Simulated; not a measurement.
# AgO2Fe, r2SCAN: a self-consistent calculation at fixed positions

Program: an electronic-structure code (development build), plane waves with its own PAW datasets. The cell is strained, with displaced atoms. It was generated, and needn't be a real material.

## Input

Lengths are in Å, energies in eV and positions fractional. Keys for the starting density, mixing and convergence are left out.

```yaml
crystal:
  lattice:
    - [3.075085, 0.012573, 0.006383]
    - [-1.526654, 2.663652, -0.019993]
    - [-1.520898, 0.844131, 6.230402]
  atoms:
    - { symbol: Ag, position: [0.057225, 0.028566, 0.017084] }
    - { symbol: O, position: [0.085096, 0.910633, 0.31854] }
    - { symbol: O, position: [0.96299, 0.06444, 0.659469] }
    - { symbol: Fe, position: [0.454029, 0.438836, 0.50741] }
kpoints:
  mp_grid: { grid: [7, 7, 3], shift: [0.5, 0.0, 0.5] }
magnetization:
  spin_polarized: false
scf:
  occupations: { method: fermi_dirac }
  lower_state_search: "off"
hamiltonian:
  pseudopotentials: { kind: paw }
  xc: r2scan
basis:
  ecutwfc: 500
```

## Result

- Free energy: -13223.6641 eV per cell, -3305.9160 eV per atom (its zero depends on the PAW datasets)
- Energy extrapolated to zero smearing: -13223.5770 eV per cell
- Valence electrons: 47
- k-points at the start of the run: 74
- Spin: not polarised

Electrons near each atom are the smooth valence density's integral over a sphere (radii in Å: Ag 1.40, O 0.95, Fe 1.40). The spheres may overlap, only waves up to 11 Å⁻¹ are summed, and the values aren't ionic charges.

| Atom | Electrons |
|---|---|
| Ag 1 | 18.23 |
| O 2 | 5.69 |
| O 3 | 5.68 |
| Fe 4 | 16.16 |

Long-wave Fourier components of the smooth valence density, as the integral over the cell of the density times exp(-iG·r), in electrons:

| h k l | d, Å | Re | Im |
|---|---|---|---|
| 0 0 1 | 6.239 | -2.93 | -1.54 |
| 0 0 2 | 3.119 | 19.3 | -4.51 |
| 0 1 0 | 2.648 | 8.65 | -5.43 |
| 1 0 0 | 2.646 | 8.04 | -8.16 |
| 1 -1 -1 | 2.625 | 3.59 | -1.17 |
| 1 0 -1 | 2.573 | 19.6 | 0.82 |
| 1 -1 0 | 2.561 | 26.1 | -4.12 |
| 0 1 1 | 2.559 | 20.2 | 0.26 |
| 0 1 -1 | 2.332 | 12.8 | 3.27 |
| 1 0 1 | 2.319 | 12.7 | -1.72 |
| 1 -1 -2 | 2.300 | 12.9 | 2.87 |
| 1 0 -2 | 2.179 | -4.34 | -3.19 |
| 1 -1 1 | 2.176 | -6.46 | -0.32 |
| 0 1 2 | 2.161 | -5.65 | -7.38 |

This state isn't known to be the ground state. Spin polarisation was switched off, and a magnetic state may lie much lower.
